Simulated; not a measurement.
# Pr2Na6Se4S, PBEsol +U: a self-consistent calculation at fixed positions

Program: an electronic-structure code (development build), plane waves with its own PAW datasets. The cell is a crystal's, with a point defect. It was generated, and needn't be a real material.

## Input

Lengths are in Å, energies in eV and positions fractional. Keys for the starting density, mixing and convergence are left out.

```yaml
crystal:
  lattice:
    - [-0.102492, 0.060459, 7.678576]
    - [7.029253, -0.01176, -0.094823]
    - [3.554278, 6.756607, -3.831549]
  atoms:
    - { symbol: Pr, position: [0.999337, 0.999359, 0.000961] }
    - { symbol: Pr, position: [0.495434, 0.002343, 0.995589] }
    - { symbol: Na, position: [0.25325, 0.500129, 0.006921] }
    - { symbol: Na, position: [0.748046, 0.499185, 0.011265] }
    - { symbol: Se, position: [0.132131, 0.13248, 0.267129] }
    - { symbol: Se, position: [0.86953, 0.864886, 0.735809] }
    - { symbol: Se, position: [0.372756, 0.390859, 0.748741] }
    - { symbol: Se, position: [0.634806, 0.599516, 0.258937] }
    - { symbol: Na, position: [0.4698, 0.78404, 0.448363] }
    - { symbol: Na, position: [0.025553, 0.234139, 0.53699] }
    - { symbol: Na, position: [0.513494, 0.233374, 0.539309] }
    - { symbol: Na, position: [0.981401, 0.755783, 0.459087] }
    - { symbol: S, position: [0.810788, 0.473387, 0.629861] }
kpoints:
  mp_grid: { grid: [3, 3, 3], shift: [0.0, 0.0, 0.0] }
magnetization:
  spin_polarized: false
scf:
  occupations: { method: fermi_dirac }
hamiltonian:
  pseudopotentials: { kind: paw }
  xc: pbesol
  hubbard:
    projectors: all-electron-ortho-atomic
    sites: [{ species: Pr, l: f, u: 5.53, j: 0.76 }]
basis:
  ecutwfc: 420
```

## Result

- Free energy: -45123.2111 eV per cell, -3471.0162 eV per atom (its zero depends on the PAW datasets)
- Energy extrapolated to zero smearing: -45123.1338 eV per cell
- Valence electrons: 150
- k-points at the start of the run: 14
- Spin: not polarised

Electrons near each atom are the smooth valence density's integral over a sphere (radii in Å: Pr 1.40, Na 1.40, Se 1.40, S 1.32). The spheres may overlap, only waves up to 11 Å⁻¹ are summed, and the values aren't ionic charges.

| Atom | Electrons |
|---|---|
| Pr 1 | 10.53 |
| Pr 2 | 10.58 |
| Na 3 | 8.22 |
| Na 4 | 8.22 |
| Se 5 | 15.10 |
| Se 6 | 15.08 |
| Se 7 | 15.14 |
| Se 8 | 15.11 |
| Na 9 | 8.28 |
| Na 10 | 8.26 |
| Na 11 | 8.27 |
| Na 12 | 8.31 |
| S 13 | 5.25 |

Eigenvalues of the Hubbard occupation matrices (for one spin):

- Pr 1 4f: 0.00 0.00 0.00 0.02 0.02 0.08 1.00
- Pr 2 4f: 0.00 0.00 0.00 0.02 0.03 0.07 1.00

Long-wave Fourier components of the smooth valence density, as its integral over the cell times exp(-iG·r), in electrons:

| h k l | d, Å | Re | Im |
|---|---|---|---|
| 0 0 1 | 6.792 | -1.41 | 2.60 |
| 1 0 0 | 6.729 | 1.71 | 3.85 |
| 1 0 -1 | 6.638 | 0.29 | -3.91 |
| 0 1 0 | 6.249 | -0.67 | -1.70 |
| 0 1 1 | 6.234 | 8.40 | -1.93 |
| 1 -1 -1 | 5.254 | 0.57 | 4.47 |
| 1 1 0 | 5.115 | -2.18 | -4.73 |
| 1 -1 0 | 4.182 | 48.7 | -6.08 |
| 1 -1 -2 | 4.129 | -47.3 | -1.14 |
| 1 1 1 | 4.103 | -47.2 | 2.26 |
| 1 1 -1 | 4.070 | 51.7 | 4.32 |
| 1 0 1 | 3.928 | -5.19 | -1.00 |
| 1 0 -2 | 3.873 | -6.01 | 1.20 |
| 2 0 -1 | 3.838 | 25.4 | -0.98 |

This state isn't known to be the ground state.
